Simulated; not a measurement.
# BRu2, PBE: a self-consistent calculation at fixed positions

Program: an electronic-structure code (development build), plane waves with its own PAW datasets. The system is an isolated atom, molecule or cluster in a periodic box.

## Input

Lengths are in Å, energies in eV and positions fractional. Keys for the starting density, mixing and convergence are left out.

```yaml
crystal:
  lattice:
    - [13.650347, 0.0, 0.0]
    - [0.0, 13.699115, 0.0]
    - [0.0, 0.0, 14.325989]
  atoms:
    - { symbol: B, position: [0.46680896, 0.545773315, 0.493038374] }
    - { symbol: Ru, position: [0.430072299, 0.428541289, 0.409789257], spin: 2 }
    - { symbol: Ru, position: [0.569927701, 0.571458711, 0.590210743], spin: 2 }
kpoints:
  mp_grid: { grid: [1, 1, 1], shift: [0.0, 0.0, 0.0] }
magnetization:
  spin_polarized: true
scf:
  occupations: { method: fermi_dirac }
hamiltonian:
  pseudopotentials: { kind: paw }
  xc: pbe
basis:
  ecutwfc: 420
```

## Result

- Free energy: -11901.3124 eV per cell, -3967.1041 eV per atom (its zero depends on the PAW datasets)
- Energy extrapolated to zero smearing: -11901.2066 eV per cell
- Valence electrons: 35
- k-points at the start of the run: 1
- Spin: collinear
- Total spin moment of the cell: about 5.0 μB

Electrons near each atom are the smooth valence density's integral over a sphere (radii in Å: B 1.15, Ru 1.40). The spheres may overlap, only waves up to 11 Å⁻¹ are summed, and the values aren't ionic charges. The spin moments are the program's own, from other spheres that don't overlap.

| Atom | Electrons | Spin moment, μB |
|---|---|---|
| B 1 | 2.63 | -0.16 |
| Ru 2 | 14.73 | 1.45 |
| Ru 3 | 14.77 | 1.34 |

Long-wave Fourier components of the smooth valence density, as its integral over the cell times exp(-iG·r), in electrons:

| h k l | d, Å | Re | Im |
|---|---|---|---|
| 0 0 1 | 14.326 | -29.3 | -0.14 |
| 0 1 0 | 13.699 | -30.8 | 0.92 |
| 1 0 0 | 13.650 | -31.0 | -0.67 |
| 0 1 1 | 9.901 | 18.9 | -0.71 |
| 0 1 -1 | 9.901 | 32.7 | -1.02 |
| 1 0 1 | 9.883 | 19.1 | 0.74 |
| 1 0 -1 | 9.883 | 32.8 | 0.52 |
| 1 1 0 | 9.669 | 22.0 | -0.23 |
| 1 -1 0 | 9.669 | 32.6 | 1.50 |
| 1 1 1 | 8.015 | -6.39 | 0.10 |
| 1 1 -1 | 8.015 | -30.6 | 0.36 |
| 1 -1 1 | 8.015 | -27.3 | -1.52 |
| 1 -1 -1 | 8.015 | -27.2 | -1.29 |
| 0 0 2 | 7.163 | 15.0 | 0.23 |

A later search on this cell and these settings reached a state 38 meV per atom lower, so the state above isn't the ground state.
